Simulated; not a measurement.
# Ta6Sn2, a composed functional: a self-consistent calculation at fixed positions

Program: an electronic-structure code (development build), plane waves with its own PAW datasets. The cell is a known structure type with other elements put in, at an estimated volume. It was generated, and needn't be a real material.

## Input

Lengths are in Å, energies in eV and positions fractional. Keys for the starting density, mixing and convergence are left out.

```yaml
crystal:
  lattice:
    - [5.13041, 0.0, 0.0]
    - [0.0, 5.13041, 0.0]
    - [0.0, 0.0, 5.13041]
  atoms:
    - { symbol: Ta, position: [0.25, 0.0, 0.5] }
    - { symbol: Ta, position: [0.5, 0.75, 0.0] }
    - { symbol: Ta, position: [0.75, 0.0, 0.5] }
    - { symbol: Ta, position: [0.5, 0.25, 0.0] }
    - { symbol: Ta, position: [0.0, 0.5, 0.75] }
    - { symbol: Ta, position: [0.0, 0.5, 0.25] }
    - { symbol: Sn, position: [0.0, 0.0, 0.0] }
    - { symbol: Sn, position: [0.5, 0.5, 0.5] }
kpoints:
  mp_grid: { grid: [4, 4, 4], shift: [0.0, 0.0, 0.0] }
magnetization:
  spin_polarized: false
scf:
  occupations: { method: fermi_dirac, width: 0.0441 }
  lower_state_search: "off"
hamiltonian:
  pseudopotentials: { kind: paw }
  xc: { exchange: b88, correlation: pbe }
basis:
  ecutwfc: 420
```

## Result

- Free energy: -71898.7322 eV per cell, -8987.3415 eV per atom (its zero depends on the PAW datasets)
- Energy extrapolated to zero smearing: -71898.6948 eV per cell
- Valence electrons: 106
- k-points at the start of the run: 10
- Spin: not polarised

Electrons near each atom are the smooth valence density's integral over a sphere (radii in Å: Ta 1.40, Sn 1.40). The spheres may overlap, only waves up to 11 Å⁻¹ are summed, and the values aren't ionic charges.

| Atom | Electrons |
|---|---|
| Ta 1 | 11.55 |
| Ta 2 | 11.55 |
| Ta 3 | 11.55 |
| Ta 4 | 11.55 |
| Ta 5 | 11.55 |
| Ta 6 | 11.55 |
| Sn 7 | 12.83 |
| Sn 8 | 12.83 |

Long-wave Fourier components of the smooth valence density, as its integral over the cell times exp(-iG·r), in electrons:

| h k l | d, Å | Re | Im |
|---|---|---|---|
| 0 1 1 | 3.628 | 2.77 | 0.00 |
| 0 1 -1 | 3.628 | 2.77 | 0.00 |
| 1 0 1 | 3.628 | 2.77 | 0.00 |
| 1 0 -1 | 3.628 | 2.77 | 0.00 |
| 1 1 0 | 3.628 | 2.77 | 0.00 |
| 1 -1 0 | 3.628 | 2.77 | 0.00 |
| 0 0 2 | 2.565 | 24.9 | 0.00 |
| 0 2 0 | 2.565 | 24.9 | 0.00 |
| 2 0 0 | 2.565 | 24.9 | 0.00 |
| 0 1 2 | 2.294 | 17.7 | 0.00 |
| 0 1 -2 | 2.294 | 17.7 | 0.00 |
| 0 2 1 | 2.294 | -17.7 | 0.00 |
| 0 2 -1 | 2.294 | -17.7 | 0.00 |
| 1 0 2 | 2.294 | -17.7 | 0.00 |

This state isn't known to be the ground state.
